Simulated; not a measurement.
# S4Ir4Gd2, r2SCAN: a self-consistent calculation at fixed positions

Program: an electronic-structure code (development build), plane waves with its own PAW datasets. The cell is a known structure type with other elements put in, at an estimated volume. It was generated, and needn't be a real material.

## Input

Lengths are in Å, energies in eV and positions fractional. Keys for the starting density, mixing and convergence are left out.

```yaml
crystal:
  lattice:
    - [0.0, 5.154447, 3.239938]
    - [0.0, -5.154447, 3.239938]
    - [5.986383, 0.0, -3.239938]
  atoms:
    - { symbol: S, position: [0.694, 0.806, 0.25] }
    - { symbol: S, position: [0.056, 0.444, 0.25] }
    - { symbol: S, position: [0.306, 0.194, 0.75] }
    - { symbol: S, position: [0.944, 0.556, 0.75] }
    - { symbol: Ir, position: [0.74713, 0.49713, 0.99426] }
    - { symbol: Ir, position: [0.00287, 0.75287, 0.50574] }
    - { symbol: Ir, position: [0.25287, 0.50287, 0.00574] }
    - { symbol: Ir, position: [0.99713, 0.24713, 0.49426] }
    - { symbol: Gd, position: [0.375, 0.125, 0.25] }
    - { symbol: Gd, position: [0.625, 0.875, 0.75] }
kpoints:
  mp_grid: { grid: [4, 4, 3], shift: [0.5, 0.5, 0.0] }
magnetization:
  spin_polarized: false
scf:
  occupations: { method: fermi_dirac }
  lower_state_search: standard
hamiltonian:
  pseudopotentials: { kind: paw }
  xc: r2scan
basis:
  ecutwfc: 500
```

## Result

- Free energy: -70097.7872 eV per cell, -7009.7787 eV per atom (its zero depends on the PAW datasets)
- Energy extrapolated to zero smearing: -70097.5449 eV per cell
- Valence electrons: 128
- k-points at the start of the run: 16
- Spin: not polarised

Electrons near each atom are the smooth valence density's integral over a sphere (radii in Å: S 1.32, Ir 1.40, Gd 1.40). The spheres may overlap, only waves up to 11 Å⁻¹ are summed, and the values aren't ionic charges.

| Atom | Electrons |
|---|---|
| S 1 | 5.75 |
| S 2 | 5.75 |
| S 3 | 5.75 |
| S 4 | 5.75 |
| Ir 5 | 16.22 |
| Ir 6 | 16.22 |
| Ir 7 | 16.22 |
| Ir 8 | 16.22 |
| Gd 9 | 15.73 |
| Gd 10 | 15.73 |

Long-wave Fourier components of the smooth valence density, as its integral over the cell times exp(-iG·r), in electrons:

| h k l | d, Å | Re | Im |
|---|---|---|---|
| 0 1 0 | 4.987 | -12.3 | 0.00 |
| 0 1 -1 | 4.987 | -12.3 | 0.00 |
| 1 0 0 | 4.987 | 12.3 | 0.00 |
| 1 0 -1 | 4.987 | -12.3 | 0.00 |
| 1 -1 1 | 3.906 | -14.0 | 0.00 |
| 1 -1 -1 | 3.906 | 14.0 | 0.00 |
| 0 1 1 | 3.227 | -35.0 | 0.00 |
| 0 1 -2 | 3.227 | -35.0 | 0.00 |
| 1 0 1 | 3.227 | -35.0 | 0.00 |
| 1 0 -2 | 3.227 | 35.0 | 0.00 |
| 0 0 2 | 2.993 | 8.50 | 0.00 |
| 1 -2 0 | 2.943 | 2.11 | 0.00 |
| 1 -2 1 | 2.943 | -2.10 | 0.00 |
| 2 -1 0 | 2.943 | -2.11 | 0.00 |

This state isn't known to be the ground state.
